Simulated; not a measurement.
# AgHg2Ti, a composed functional: a self-consistent calculation at fixed positions

Program: an electronic-structure code (development build), plane waves with its own PAW datasets. The cell is disordered. It was generated, and needn't be a real material.

## Input

Lengths are in Å, energies in eV and positions fractional. Keys for the starting density, mixing and convergence are left out.

```yaml
crystal:
  lattice:
    - [4.31721, -0.3293, -0.046942]
    - [-0.023367, 3.890964, 0.357512]
    - [0.06229, 0.154143, 4.181044]
  atoms:
    - { symbol: Ag, position: [0.486059, 0.993691, 0.576028] }
    - { symbol: Hg, position: [0.960751, 0.088466, 0.956551] }
    - { symbol: Hg, position: [0.476506, 0.437623, 0.985547] }
    - { symbol: Ti, position: [0.916461, 0.550604, 0.424224] }
kpoints:
  mp_grid: { grid: [4, 5, 4], shift: [0.0, 0.0, 0.5] }
magnetization:
  spin_polarized: false
scf:
  occupations: { method: fermi_dirac }
  lower_state_search: "off"
hamiltonian:
  pseudopotentials: { kind: paw }
  xc: { exchange: slater, correlation: lyp }
basis:
  ecutwfc: 420
```

## Result

- Free energy: -36655.3688 eV per cell, -9163.8422 eV per atom (its zero depends on the PAW datasets)
- Energy extrapolated to zero smearing: -36655.3062 eV per cell
- Valence electrons: 71
- k-points at the start of the run: 40
- Spin: not polarised

Electrons near each atom are the smooth valence density's integral over a sphere (radii in Å: Ag 1.40, Hg 1.40, Ti 1.40). The spheres may overlap, only waves up to 11 Å⁻¹ are summed, and the values aren't ionic charges.

| Atom | Electrons |
|---|---|
| Ag 1 | 18.38 |
| Hg 2 | 19.00 |
| Hg 3 | 19.00 |
| Ti 4 | 10.85 |

Long-wave Fourier components of the smooth valence density, as its integral over the cell times exp(-iG·r), in electrons:

| h k l | d, Å | Re | Im |
|---|---|---|---|
| 1 0 0 | 4.315 | -7.73 | 4.78 |
| 0 0 1 | 4.150 | 8.73 | 8.36 |
| 0 1 0 | 3.862 | 5.36 | -10.2 |
| 0 1 1 | 3.028 | -3.34 | -2.78 |
| 1 0 1 | 3.009 | 6.48 | -7.69 |
| 1 -1 0 | 3.005 | 3.38 | -0.05 |
| 1 0 -1 | 2.973 | 3.39 | 5.28 |
| 1 1 0 | 2.765 | 2.66 | -0.51 |
| 0 1 -1 | 2.662 | -8.49 | -21.7 |
| 1 -1 -1 | 2.547 | 34.5 | 9.63 |
| 1 1 1 | 2.415 | 32.4 | 5.70 |
| 1 -1 1 | 2.334 | 24.5 | 8.28 |
| 1 1 -1 | 2.202 | 28.3 | 2.87 |
| 2 0 0 | 2.157 | 27.5 | 12.8 |

This state isn't known to be the ground state.
